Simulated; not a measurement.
# BaTiO3, B3LYP: a self-consistent calculation at fixed positions

Program: an electronic-structure code (development build), plane waves with its own PAW datasets. The cell is strained, with displaced atoms. It was generated, and needn't be a real material.

## Input

Lengths are in Å, energies in eV and positions fractional. Keys for the starting density, mixing and convergence are left out.

```yaml
crystal:
  lattice:
    - [4.000795, -0.01577, 0.01045]
    - [-0.004528, 3.995015, -0.023836]
    - [0.021647, -0.012713, 4.015347]
  atoms:
    - { symbol: Ba, position: [0.001485, 0.042893, 0.031776] }
    - { symbol: Ti, position: [0.494791, 0.519656, 0.555948], spin: 1.0 }
    - { symbol: O, position: [0.522248, 0.526642, 0.054893] }
    - { symbol: O, position: [0.998857, 0.480583, 0.554031] }
    - { symbol: O, position: [0.504627, 0.004606, 0.494716] }
kpoints:
  mp_grid: { grid: [3, 3, 3], shift: [0, 0, 0] }
magnetization:
  spin_polarized: true
scf:
  occupations: { method: gaussian, width: 0.0701 }
hamiltonian:
  pseudopotentials: { kind: paw }
  xc: b3lyp
basis:
  ecutwfc: 420
```

## Result

The hybrid ran on the mesh above. Its free energy and density were then corrected to a 5×5×5 mesh, by adding the change that a BLYP run showed between the two meshes.

- Free energy: -10187.0758 eV per cell, -2037.4152 eV per atom (its zero depends on the PAW datasets)
- Valence electrons: 40
- k-points at the start of the run: 14
- Spin: collinear, with every site's spin moment under 0.01 μB

Electrons near each atom are the smooth valence density's integral over a sphere (radii in Å: Ba 1.40, Ti 1.40, O 0.95). The spheres may overlap, only waves up to 11 Å⁻¹ are summed, and the values aren't ionic charges.

| Atom | Electrons |
|---|---|
| Ba 1 | 7.46 |
| Ti 2 | 11.55 |
| O 3 | 5.75 |
| O 4 | 5.76 |
| O 5 | 5.75 |

Long-wave Fourier components of the smooth valence density, as its integral over the cell times exp(-iG·r), in electrons:

| h k l | d, Å | Re | Im |
|---|---|---|---|
| 0 0 1 | 4.015 | -8.08 | 1.69 |
| 1 0 0 | 4.001 | -8.43 | 0.59 |
| 0 1 0 | 3.995 | -8.50 | -0.26 |
| 1 0 1 | 2.845 | 5.83 | 0.74 |
| 0 1 -1 | 2.845 | 4.92 | 2.77 |
| 1 -1 0 | 2.834 | 5.30 | 2.49 |
| 1 0 -1 | 2.823 | 5.22 | 0.46 |
| 1 1 0 | 2.820 | 5.11 | -3.09 |
| 0 1 1 | 2.819 | 4.80 | -3.30 |
| 1 -1 1 | 2.329 | 6.84 | -1.46 |
| 1 1 -1 | 2.308 | 6.95 | -0.12 |
| 1 1 1 | 2.307 | 6.69 | -1.50 |
| 1 -1 -1 | 2.302 | 7.34 | 0.07 |
| 0 0 2 | 2.008 | 12.4 | -7.14 |

This state isn't known to be the ground state. A hybrid can settle in a wrong state on a partly filled d or f shell, so these values are doubtful.
